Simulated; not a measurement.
# YSi2Pt2, r2SCAN: a self-consistent calculation at fixed positions

Program: an electronic-structure code (development build), plane waves with its own PAW datasets. The cell is a crystal's, with a point defect. It was generated, and needn't be a real material.

## Input

Lengths are in Å, energies in eV and positions fractional. Keys for the starting density, mixing and convergence are left out.

```yaml
crystal:
  lattice:
    - [-0.04231, 4.058428, -0.070447]
    - [4.04747, -0.04231, -0.028631]
    - [2.036346, 2.091139, -4.914759]
  atoms:
    - { symbol: "Y", position: [0.986412, 0.96628, 0.006108] }
    - { symbol: Si, position: [0.35967, 0.395412, 0.243142] }
    - { symbol: Pt, position: [0.623194, 0.618412, 0.744523] }
    - { symbol: Pt, position: [0.695814, 0.239717, 0.516317] }
    - { symbol: Si, position: [0.2378, 0.721996, 0.530025] }
kpoints:
  mp_grid: { grid: [5, 5, 4], shift: [0.5, 0.0, 0.5] }
magnetization:
  spin_polarized: false
scf:
  occupations: { method: fermi_dirac }
  lower_state_search: "off"
hamiltonian:
  pseudopotentials: { kind: paw }
  xc: r2scan
basis:
  ecutwfc: 500
```

## Result

- Free energy: -30213.6416 eV per cell, -6042.7283 eV per atom (its zero depends on the PAW datasets)
- Energy extrapolated to zero smearing: -30213.5961 eV per cell
- Valence electrons: 55
- k-points at the start of the run: 50
- Spin: not polarised

Electrons near each atom are the smooth valence density's integral over a sphere (radii in Å: Y 1.40, Si 1.40, Pt 1.40). The spheres may overlap, only waves up to 11 Å⁻¹ are summed, and the values aren't ionic charges.

| Atom | Electrons |
|---|---|
| Y 1 | 8.92 |
| Si 2 | 3.87 |
| Pt 3 | 17.90 |
| Pt 4 | 17.73 |
| Si 5 | 4.06 |

Long-wave Fourier components of the smooth valence density, as the integral over the cell of the density times exp(-iG·r), in electrons:

| h k l | d, Å | Re | Im |
|---|---|---|---|
| 0 0 1 | 4.863 | -9.50 | 13.9 |
| 1 0 1 | 3.790 | -0.35 | -19.1 |
| 0 1 1 | 3.755 | -2.64 | 3.87 |
| 0 1 0 | 3.717 | -3.98 | -2.10 |
| 1 0 0 | 3.698 | -7.96 | 18.5 |
| 1 -1 0 | 2.896 | 5.26 | -3.53 |
| 1 1 1 | 2.835 | 5.04 | -1.03 |
| 1 0 2 | 2.576 | 10.2 | 3.13 |
| 0 1 2 | 2.548 | 10.6 | -13.3 |
| 0 1 -1 | 2.512 | 9.34 | 15.3 |
| 1 -1 1 | 2.504 | 13.5 | 9.19 |
| 1 0 -1 | 2.491 | 14.5 | -1.22 |
| 1 1 2 | 2.486 | 12.1 | 10.9 |
| 1 -1 -1 | 2.472 | 12.0 | -5.35 |

This state isn't known to be the ground state.
